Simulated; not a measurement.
# Pt3Lu, r2SCAN: a self-consistent calculation at fixed positions

Program: an electronic-structure code (development build), plane waves with its own PAW datasets. The cell is a known structure type with other elements put in, at an estimated volume, with no exact symmetry. It was generated, and needn't be a real material.

## Input

Lengths are in Å, energies in eV and positions fractional. Keys for the starting density, mixing and convergence are left out.

```yaml
crystal:
  lattice:
    - [4.04100713, -0.02943501, -0.05991697]
    - [-0.02943501, 4.17165492, 0.17307513]
    - [-0.05991697, 0.17307513, 4.10385795]
  atoms:
    - { symbol: Pt, position: [0.006198, 0.461358, 0.478182] }
    - { symbol: Pt, position: [0.528488, 0.038949, 0.457216] }
    - { symbol: Pt, position: [0.518476, 0.518293, 0.998126] }
    - { symbol: Lu, position: [0.99507, 0.001653, 0.940486] }
kpoints:
  mp_grid: { grid: [5, 4, 5], shift: [0.5, 0.0, 0.5] }
magnetization:
  spin_polarized: false
scf:
  occupations: { method: fermi_dirac }
  lower_state_search: "off"
hamiltonian:
  pseudopotentials: { kind: paw }
  xc: r2scan
basis:
  ecutwfc: 500
```

## Result

- Free energy: -52357.7378 eV per cell, -13089.4345 eV per atom (its zero depends on the PAW datasets)
- Energy extrapolated to zero smearing: -52357.6874 eV per cell
- Valence electrons: 79
- k-points at the start of the run: 51
- Spin: not polarised

Electrons near each atom are the smooth valence density's integral over a sphere (radii in Å: Pt 1.40, Lu 1.40). The spheres may overlap, only waves up to 11 Å⁻¹ are summed, and the values aren't ionic charges.

| Atom | Electrons |
|---|---|
| Pt 1 | 17.11 |
| Pt 2 | 17.12 |
| Pt 3 | 17.06 |
| Lu 4 | 23.13 |

Long-wave Fourier components of the smooth valence density, as its integral over the cell times exp(-iG·r), in electrons:

| h k l | d, Å | Re | Im |
|---|---|---|---|
| 0 1 0 | 4.160 | 6.45 | -5.25 |
| 0 0 1 | 4.092 | 5.60 | 2.03 |
| 1 0 0 | 4.040 | 6.65 | 4.08 |
| 0 1 1 | 3.047 | 4.46 | 11.2 |
| 1 0 -1 | 2.917 | 4.53 | -7.08 |
| 1 -1 0 | 2.916 | 6.74 | 3.00 |
| 1 1 0 | 2.880 | 7.16 | 0.11 |
| 1 0 1 | 2.834 | 5.02 | 7.56 |
| 0 1 -1 | 2.803 | 6.40 | 1.21 |
| 1 -1 -1 | 2.469 | 39.6 | -10.4 |
| 1 1 1 | 2.398 | 38.1 | 5.36 |
| 1 1 -1 | 2.315 | 35.4 | -11.5 |
| 1 -1 1 | 2.291 | 36.2 | 7.24 |
| 0 2 0 | 2.080 | 31.7 | -1.86 |

This state isn't known to be the ground state.
